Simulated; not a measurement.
# K2Cl2, PBE: a self-consistent calculation at fixed positions

Program: an electronic-structure code (development build), plane waves with its own PAW datasets. The cell is strained, with displaced atoms. It was generated, and needn't be a real material.

## Input

Lengths are in Å, energies in eV and positions fractional. Keys for the starting density, mixing and convergence are left out.

```yaml
crystal:
  lattice:
    - [-3.299729, 0.010968, 3.311025]
    - [3.297702, 0.00321, 3.308998]
    - [-0.007758, 6.60834, 0.014178]
  atoms:
    - { symbol: K, position: [0.993216, 0.028472, 0.995779], spin: 0.25 }
    - { symbol: K, position: [0.475253, 0.44169, 0.50714], spin: 0.25 }
    - { symbol: Cl, position: [0.051995, 0.044355, 0.496593], spin: 0.25 }
    - { symbol: Cl, position: [0.456982, 0.544185, 0.989843], spin: 0.25 }
kpoints:
  mp_grid: { grid: [4, 4, 3], shift: [0.5, 0.5, 0.0] }
magnetization:
  spin_polarized: true
scf:
  occupations: { method: fermi_dirac, width: 0.0201 }
hamiltonian:
  pseudopotentials: { kind: paw }
  xc: pbe
basis:
  ecutwfc: 420
total_charge: 1.0
```

## Result

- Free energy: -5241.7820 eV per cell, -1310.4455 eV per atom (its zero depends on the PAW datasets)
- Energy extrapolated to zero smearing: -5241.7708 eV per cell
- Valence electrons: 31
- k-points at the start of the run: 24
- Spin: collinear
- Total spin moment of the cell: about 1.0 μB

Electrons near each atom are the smooth valence density's integral over a sphere (radii in Å: K 1.40, Cl 1.28). The spheres may overlap, only waves up to 11 Å⁻¹ are summed, and the values aren't ionic charges. The spin moments are the program's own, from other spheres that don't overlap.

| Atom | Electrons | Spin moment, μB |
|---|---|---|
| K 1 | 7.77 | 0.00 |
| K 2 | 7.81 | 0.01 |
| Cl 3 | 6.02 | 0.39 |
| Cl 4 | 5.99 | 0.46 |

Long-wave Fourier components of the smooth valence density, as its integral over the cell times exp(-iG·r), in electrons:

| h k l | d, Å | Re | Im |
|---|---|---|---|
| 0 0 1 | 6.608 | -0.01 | 0.81 |
| 1 0 0 | 4.674 | -0.01 | -3.91 |
| 0 1 0 | 4.672 | 0.37 | -3.63 |
| 1 0 1 | 3.825 | 3.37 | 0.96 |
| 0 1 1 | 3.817 | 2.82 | 3.15 |
| 0 1 -1 | 3.812 | 2.76 | 4.10 |
| 1 0 -1 | 3.808 | 3.21 | 1.93 |
| 1 1 0 | 3.310 | 17.4 | -0.33 |
| 0 0 2 | 3.304 | 18.8 | 0.48 |
| 1 -1 0 | 3.299 | 18.0 | 1.92 |
| 1 1 1 | 2.965 | 1.06 | -0.73 |
| 1 1 -1 | 2.954 | 1.33 | -1.71 |
| 1 -1 1 | 2.954 | -0.60 | 4.53 |
| 1 -1 -1 | 2.949 | -0.41 | 3.58 |

This state isn't known to be the ground state.
